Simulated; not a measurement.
# O6PtK2, r2SCAN: a self-consistent calculation at fixed positions

Program: an electronic-structure code (development build), plane waves with its own PAW datasets. The cell is a slab in vacuum. It was generated, and needn't be a real material.

## Input

Lengths are in Å, energies in eV and positions fractional. Keys for the starting density, mixing and convergence are left out.

```yaml
crystal:
  lattice:
    - [4.360242, 0.0, 0.0]
    - [-0.071147, -5.305716, 0.0]
    - [0.0, 0.0, 17.238418]
  atoms:
    - { symbol: O, position: [0.229419, 0.823237, 0.011628] }
    - { symbol: O, position: [0.291581, 0.275334, 0.016267] }
    - { symbol: O, position: [0.279579, 0.545715, 0.17616] }
    - { symbol: O, position: [0.757517, 0.751111, 0.223656] }
    - { symbol: O, position: [0.805891, 0.045477, 0.056967] }
    - { symbol: O, position: [0.720236, 0.391751, 0.203681] }
    - { symbol: Pt, position: [0.972848, 0.538558, 0.267959] }
    - { symbol: K, position: [0.762112, 0.557983, 0.07702] }
    - { symbol: K, position: [0.228805, 0.058681, 0.163127] }
kpoints:
  mp_grid: { grid: [4, 4, 1], shift: [0.5, 0.0, 0.0] }
magnetization:
  spin_polarized: false
scf:
  occupations: { method: fermi_dirac, width: 0.0104 }
  lower_state_search: "off"
hamiltonian:
  pseudopotentials: { kind: paw }
  xc: r2scan
basis:
  ecutwfc: 500
```

## Result

- Free energy: -19008.0813 eV per cell, -2112.0090 eV per atom (its zero depends on the PAW datasets)
- Energy extrapolated to zero smearing: -19008.0767 eV per cell
- Valence electrons: 72
- k-points at the start of the run: 8
- Spin: not polarised

Electrons near each atom are the smooth valence density's integral over a sphere (radii in Å: O 0.95, Pt 1.40, K 1.40). The spheres may overlap, only waves up to 11 Å⁻¹ are summed, and the values aren't ionic charges.

| Atom | Electrons |
|---|---|
| O 1 | 5.13 |
| O 2 | 5.13 |
| O 3 | 5.40 |
| O 4 | 5.81 |
| O 5 | 5.18 |
| O 6 | 5.69 |
| Pt 7 | 17.98 |
| K 8 | 7.93 |
| K 9 | 7.89 |

Long-wave Fourier components of the smooth valence density, as its integral over the cell times exp(-iG·r), in electrons:

| h k l | d, Å | Re | Im |
|---|---|---|---|
| 0 0 1 | 17.238 | 33.3 | -49.0 |
| 0 0 2 | 8.619 | -13.4 | -25.9 |
| 0 0 3 | 5.746 | -0.71 | 8.41 |
| 0 1 0 | 5.306 | -17.0 | 5.06 |
| 0 1 1 | 5.071 | 7.32 | 17.4 |
| 0 1 -1 | 5.071 | -3.16 | -19.1 |
| 0 1 2 | 4.518 | 17.3 | -6.01 |
| 0 1 -2 | 4.518 | 19.6 | -4.97 |
| 1 0 0 | 4.360 | 14.3 | 2.52 |
| 0 0 4 | 4.310 | 21.2 | -2.14 |
| 1 0 1 | 4.227 | 5.98 | -16.5 |
| 1 0 -1 | 4.227 | -6.45 | 9.78 |
| 0 1 3 | 3.898 | -4.41 | -13.0 |
| 0 1 -3 | 3.898 | 6.12 | 15.2 |

This state isn't known to be the ground state.
